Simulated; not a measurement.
# NiFeF5, r2SCAN +U: a self-consistent calculation at fixed positions

Program: an electronic-structure code (development build), plane waves with its own PAW datasets. The cell is a known structure type with other elements put in, at an estimated volume. It was generated, and needn't be a real material.

## Input

Lengths are in Å, energies in eV and positions fractional. Keys for the starting density, mixing and convergence are left out.

```yaml
crystal:
  lattice:
    - [0.0, 0.0, 3.55526558]
    - [3.71222163, -3.09963879, 1.7776333]
    - [3.71222163, 3.09963879, -1.7776333]
  atoms:
    - { symbol: Ni, position: [0.0, 0.0, 0.0], spin: 2.0 }
    - { symbol: Fe, position: [0.0, 0.5, 0.5], spin: 4.0 }
    - { symbol: F, position: [0.0, 0.742, 0.742] }
    - { symbol: F, position: [0.0, 0.258, 0.258] }
    - { symbol: F, position: [0.5, 0.5, 0.5] }
    - { symbol: F, position: [0.709, 0.791, 0.209] }
    - { symbol: F, position: [0.291, 0.209, 0.791] }
kpoints:
  mp_grid: { grid: [6, 4, 4], shift: [0.0, 0.0, 0.0] }
magnetization:
  spin_polarized: true
scf:
  occupations: { method: fermi_dirac }
hamiltonian:
  pseudopotentials: { kind: paw }
  xc: r2scan
  hubbard:
    projectors: atomic
    sites:
      - { species: Fe, l: d, u_eff: 2.27 }
      - { species: Ni, l: d, u_eff: 6.02 }
basis:
  ecutwfc: 500
```

## Result

- Free energy: -14379.1825 eV per cell, -2054.1689 eV per atom (its zero depends on the PAW datasets)
- Energy extrapolated to zero smearing: -14379.1825 eV per cell
- Valence electrons: 69
- k-points at the start of the run: 34
- Spin: collinear
- Total spin moment of the cell: about 3.0 μB

Electrons near each atom are the smooth valence density's integral over a sphere (radii in Å: Ni 1.38, Fe 1.40, F 0.96). The spheres may overlap, only waves up to 11 Å⁻¹ are summed, and the values aren't ionic charges. The spin moments are the program's own, from other spheres that don't overlap.

| Atom | Electrons | Spin moment, μB |
|---|---|---|
| Ni 1 | 17.16 | -1.75 |
| Fe 2 | 17.76 | 3.93 |
| F 3 | 6.83 | 0.08 |
| F 4 | 6.83 | 0.08 |
| F 5 | 6.91 | 0.17 |
| F 6 | 6.81 | 0.06 |
| F 7 | 6.81 | 0.06 |

Long-wave Fourier components of the smooth valence density, as its integral over the cell times exp(-iG·r), in electrons:

| h k l | d, Å | Re | Im |
|---|---|---|---|
| 0 0 1 | 4.759 | -1.59 | 0.00 |
| 0 1 0 | 4.759 | -1.59 | 0.00 |
| 0 1 1 | 3.712 | 32.6 | 0.00 |
| 1 1 0 | 3.207 | -4.03 | 0.00 |
| 1 0 -1 | 3.207 | -4.03 | 0.00 |
| 0 1 -1 | 3.100 | 31.9 | 0.00 |
| 1 0 0 | 3.084 | 27.5 | 0.00 |
| 1 1 -1 | 3.084 | 27.5 | 0.00 |
| 0 0 2 | 2.379 | 8.56 | 0.00 |
| 0 2 0 | 2.379 | 8.56 | 0.00 |
| 1 1 1 | 2.372 | 4.91 | 0.00 |
| 1 0 -2 | 2.372 | 4.91 | 0.00 |
| 1 2 0 | 2.372 | 4.91 | 0.00 |
| 1 -1 -1 | 2.372 | 4.91 | 0.00 |

This state isn't known to be the ground state.
